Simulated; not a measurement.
# Ca2H2Br2, a composed functional: a self-consistent calculation at fixed positions

Program: an electronic-structure code (development build), plane waves with its own PAW datasets. The cell is disordered. It was generated, and needn't be a real material.

## Input

Lengths are in Å, energies in eV and positions fractional. Keys for the starting density, mixing and convergence are left out.

```yaml
crystal:
  lattice:
    - [5.911477, -0.310119, -0.246682]
    - [-0.471641, 3.386884, 0.230586]
    - [-0.442151, 0.52974, 6.467842]
  atoms:
    - { symbol: Ca, position: [0.07981, 0.159198, 0.73408] }
    - { symbol: Ca, position: [0.268378, 0.816222, 0.253763] }
    - { symbol: H, position: [0.947828, 0.114367, 0.353877] }
    - { symbol: H, position: [0.739882, 0.619696, 0.823336] }
    - { symbol: Br, position: [0.737093, 0.654392, 0.146495] }
    - { symbol: Br, position: [0.589871, 0.329475, 0.561863] }
kpoints:
  mp_grid: { grid: [3, 5, 3], shift: [0.5, 0.5, 0.0] }
magnetization:
  spin_polarized: false
scf:
  occupations: { method: fermi_dirac }
  lower_state_search: "off"
hamiltonian:
  pseudopotentials: { kind: paw }
  xc: { exchange: r2scan, correlation: pbesol }
basis:
  ecutwfc: 500
```

## Result

- Free energy: -9281.8047 eV per cell, -1546.9675 eV per atom (its zero depends on the PAW datasets)
- Energy extrapolated to zero smearing: -9281.7549 eV per cell
- Valence electrons: 36
- k-points at the start of the run: 23
- Spin: not polarised

Electrons near each atom are the smooth valence density's integral over a sphere (radii in Å: Ca 1.40, H 0.66, Br 1.40). The spheres may overlap, only waves up to 11 Å⁻¹ are summed, and the values aren't ionic charges.

| Atom | Electrons |
|---|---|
| Ca 1 | 8.35 |
| Ca 2 | 8.35 |
| H 3 | 0.59 |
| H 4 | 0.53 |
| Br 5 | 6.11 |
| Br 6 | 6.14 |

Long-wave Fourier components of the smooth valence density, as its integral over the cell times exp(-iG·r), in electrons:

| h k l | d, Å | Re | Im |
|---|---|---|---|
| 0 0 1 | 6.400 | -3.03 | -2.42 |
| 1 0 0 | 5.793 | 1.89 | -2.10 |
| 1 0 -1 | 4.492 | 3.74 | -3.89 |
| 1 0 1 | 4.122 | 0.67 | 6.13 |
| 0 1 0 | 3.331 | 2.23 | 0.22 |
| 0 0 2 | 3.200 | -10.7 | -4.80 |
| 1 -1 0 | 3.138 | 2.96 | -3.33 |
| 0 1 1 | 3.138 | 11.5 | 5.79 |
| 1 -1 -1 | 3.038 | 4.57 | -7.24 |
| 1 0 -2 | 2.909 | -8.59 | 6.24 |
| 2 0 0 | 2.897 | -3.68 | -5.94 |
| 0 1 -1 | 2.800 | -11.6 | 3.70 |
| 2 0 -1 | 2.729 | -9.48 | -7.18 |
| 1 0 2 | 2.704 | -2.99 | 8.72 |

This state isn't known to be the ground state.
